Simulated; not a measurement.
# PdAg5, PBE0: a self-consistent calculation at fixed positions

Program: an electronic-structure code (development build), plane waves with its own PAW datasets. The cell is a known structure type with other elements put in, at an estimated volume. It was generated, and needn't be a real material.

## Input

Lengths are in Å, energies in eV and positions fractional. Keys for the starting density, mixing and convergence are left out.

```yaml
crystal:
  lattice:
    - [0.0, 3.79350262, 3.79350262]
    - [3.79350262, 0.0, 3.79350262]
    - [3.79350262, 3.79350262, 0.0]
  atoms:
    - { symbol: Pd, position: [0.0, 0.0, 0.0] }
    - { symbol: Ag, position: [0.25, 0.25, 0.25] }
    - { symbol: Ag, position: [0.625, 0.625, 0.625] }
    - { symbol: Ag, position: [0.125, 0.625, 0.625] }
    - { symbol: Ag, position: [0.625, 0.625, 0.125] }
    - { symbol: Ag, position: [0.625, 0.125, 0.625] }
kpoints:
  mp_grid: { grid: [3, 3, 3], shift: [0, 0, 0] }
magnetization:
  spin_polarized: false
scf:
  occupations: { method: gaussian, width: 0.2293 }
hamiltonian:
  pseudopotentials: { kind: paw }
  xc: pbe0
basis:
  ecutwfc: 420
```

## Result

The hybrid ran on the mesh above. Its free energy and density were then corrected to a 4×4×4 mesh, by adding the change that a PBE run showed between the two meshes.

- Free energy: -44939.9939 eV per cell, -7489.9990 eV per atom (its zero depends on the PAW datasets)
- Valence electrons: 113
- k-points at the start of the run: 4
- Spin: not polarised

Electrons near each atom are the smooth valence density's integral over a sphere (radii in Å: Pd 1.40, Ag 1.40). The spheres may overlap, only waves up to 11 Å⁻¹ are summed, and the values aren't ionic charges.

| Atom | Electrons |
|---|---|
| Pd 1 | 17.07 |
| Ag 2 | 17.89 |
| Ag 3 | 18.20 |
| Ag 4 | 18.20 |
| Ag 5 | 18.20 |
| Ag 6 | 18.20 |

Long-wave Fourier components of the smooth valence density, as its integral over the cell times exp(-iG·r), in electrons:

| h k l | d, Å | Re | Im |
|---|---|---|---|
| 0 0 1 | 4.380 | -7.30 | 6.41 |
| 0 1 0 | 4.380 | -7.30 | 6.41 |
| 1 0 0 | 4.380 | -7.30 | 6.41 |
| 1 1 1 | 4.380 | -7.30 | -6.41 |
| 0 1 1 | 3.793 | -0.90 | 0.00 |
| 1 0 1 | 3.793 | -0.90 | 0.00 |
| 1 1 0 | 3.793 | -0.90 | 0.00 |
| 0 1 -1 | 2.682 | 22.2 | 0.00 |
| 1 0 -1 | 2.682 | 22.2 | 0.00 |
| 1 1 2 | 2.682 | 22.2 | 0.00 |
| 1 2 1 | 2.682 | 22.2 | 0.00 |
| 1 -1 0 | 2.682 | 22.2 | 0.00 |
| 2 1 1 | 2.682 | 22.2 | 0.00 |
| 0 1 2 | 2.288 | 22.9 | 23.9 |

This state isn't known to be the ground state.
